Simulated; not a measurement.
# Be4Ge4Y4, r2SCAN: a self-consistent calculation at fixed positions

Program: an electronic-structure code (development build), plane waves with its own PAW datasets. The cell is a known structure type with other elements put in, at an estimated volume. It was generated, and needn't be a real material.

## Input

Lengths are in Å, energies in eV and positions fractional. Keys for the starting density, mixing and convergence are left out.

```yaml
crystal:
  lattice:
    - [6.750245, 0.0, 0.0]
    - [0.0, 3.9453, 0.0]
    - [0.0, 0.0, 7.825797]
  atoms:
    - { symbol: Be, position: [0.1377, 0.25, 0.0574] }
    - { symbol: Be, position: [0.3623, 0.75, 0.5574] }
    - { symbol: Be, position: [0.6377, 0.25, 0.4426] }
    - { symbol: Be, position: [0.8623, 0.75, 0.9426] }
    - { symbol: Ge, position: [0.269, 0.25, 0.3756] }
    - { symbol: Ge, position: [0.231, 0.75, 0.8756] }
    - { symbol: Ge, position: [0.769, 0.25, 0.1244] }
    - { symbol: Ge, position: [0.731, 0.75, 0.6244] }
    - { symbol: "Y", position: [0.0276, 0.25, 0.678] }
    - { symbol: "Y", position: [0.4724, 0.75, 0.178] }
    - { symbol: "Y", position: [0.5276, 0.25, 0.822] }
    - { symbol: "Y", position: [0.9724, 0.75, 0.322] }
kpoints:
  mp_grid: { grid: [3, 5, 3], shift: [0.0, 0.5, 0.5] }
magnetization:
  spin_polarized: false
scf:
  occupations: { method: gaussian, width: 0.0761 }
  lower_state_search: "off"
hamiltonian:
  pseudopotentials: { kind: paw }
  xc: r2scan
basis:
  ecutwfc: 500
```

## Result

- Free energy: -33029.1860 eV per cell, -2752.4322 eV per atom (its zero depends on the PAW datasets)
- Energy extrapolated to zero smearing: -33029.1709 eV per cell
- Valence electrons: 108
- k-points at the start of the run: 12
- Spin: not polarised

Electrons near each atom are the smooth valence density's integral over a sphere (radii in Å: Be 1.31, Ge 1.40, Y 1.40). The spheres may overlap, only waves up to 11 Å⁻¹ are summed, and the values aren't ionic charges.

| Atom | Electrons |
|---|---|
| Be 1 | 1.70 |
| Be 2 | 1.70 |
| Be 3 | 1.70 |
| Be 4 | 1.70 |
| Ge 5 | 13.26 |
| Ge 6 | 13.26 |
| Ge 7 | 13.26 |
| Ge 8 | 13.26 |
| Y 9 | 8.97 |
| Y 10 | 8.97 |
| Y 11 | 8.97 |
| Y 12 | 8.97 |

Long-wave Fourier components of the smooth valence density, as its integral over the cell times exp(-iG·r), in electrons:

| h k l | d, Å | Re | Im |
|---|---|---|---|
| 1 0 1 | 5.112 | -6.91 | 0.00 |
| 1 0 -1 | 5.112 | -6.91 | 0.00 |
| 0 0 2 | 3.913 | -13.7 | 0.00 |
| 0 1 1 | 3.523 | -8.66 | 0.00 |
| 0 1 -1 | 3.523 | 8.66 | 0.00 |
| 1 0 2 | 3.385 | 36.6 | 0.00 |
| 1 0 -2 | 3.385 | -36.6 | 0.00 |
| 2 0 0 | 3.375 | -18.4 | 0.00 |
| 1 1 1 | 3.123 | 28.0 | 0.00 |
| 1 1 -1 | 3.123 | 28.0 | 0.00 |
| 1 -1 1 | 3.123 | -28.0 | 0.00 |
| 1 -1 -1 | 3.123 | -28.0 | 0.00 |
| 2 0 1 | 3.099 | 12.5 | 0.00 |
| 2 0 -1 | 3.099 | -12.5 | 0.00 |

This state isn't known to be the ground state.
